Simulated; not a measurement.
# SnLuPd2, PBE: a self-consistent calculation at fixed positions

Program: an electronic-structure code (development build), plane waves with its own PAW datasets. The cell matches entry 1522423 of the Crystallography Open Database, at 1.005 times its volume per atom.

## Input

Lengths are in Å, energies in eV and positions fractional. Keys for the starting density, mixing and convergence are left out.

```yaml
crystal:
  lattice:
    - [0.0, 3.327682, 3.327682]
    - [3.327682, 0.0, 3.327682]
    - [3.327682, 3.327682, 0.0]
  atoms:
    - { symbol: Sn, position: [0.5, 0.5, 0.5] }
    - { symbol: Lu, position: [0.0, 0.0, 0.0] }
    - { symbol: Pd, position: [0.25, 0.25, 0.25] }
    - { symbol: Pd, position: [0.75, 0.75, 0.75] }
kpoints:
  mp_grid: { grid: [5, 5, 5], shift: [0.0, 0.0, 0.0] }
magnetization:
  spin_polarized: false
scf:
  occupations: { method: fermi_dirac }
  lower_state_search: "off"
hamiltonian:
  pseudopotentials: { kind: paw }
  xc: pbe
basis:
  ecutwfc: 420
```

## Result

- Free energy: -34705.7390 eV per cell, -8676.4347 eV per atom (its zero depends on the PAW datasets)
- Energy extrapolated to zero smearing: -34705.7078 eV per cell
- Valence electrons: 75
- k-points at the start of the run: 10
- Spin: not polarised

Electrons near each atom are the smooth valence density's integral over a sphere (radii in Å: Sn 1.40, Lu 1.40, Pd 1.40). The spheres may overlap, only waves up to 11 Å⁻¹ are summed, and the values aren't ionic charges.

| Atom | Electrons |
|---|---|
| Sn 1 | 12.33 |
| Lu 2 | 22.98 |
| Pd 3 | 17.37 |
| Pd 4 | 17.37 |

Long-wave Fourier components of the smooth valence density, as its integral over the cell times exp(-iG·r), in electrons:

| h k l | d, Å | Re | Im |
|---|---|---|---|
| 0 0 1 | 3.842 | 9.65 | 0.00 |
| 0 1 0 | 3.842 | 9.65 | 0.00 |
| 1 0 0 | 3.842 | 9.65 | 0.00 |
| 1 1 1 | 3.842 | 9.65 | 0.00 |
| 0 1 1 | 3.328 | 1.85 | 0.00 |
| 1 0 1 | 3.328 | 1.85 | 0.00 |
| 1 1 0 | 3.328 | 1.85 | 0.00 |
| 0 1 -1 | 2.353 | 39.2 | 0.00 |
| 1 0 -1 | 2.353 | 39.2 | 0.00 |
| 1 1 2 | 2.353 | 39.2 | 0.00 |
| 1 2 1 | 2.353 | 39.2 | 0.00 |
| 1 -1 0 | 2.353 | 39.2 | 0.00 |
| 2 1 1 | 2.353 | 39.2 | 0.00 |
| 0 1 2 | 2.007 | 7.36 | 0.00 |

This state isn't known to be the ground state.
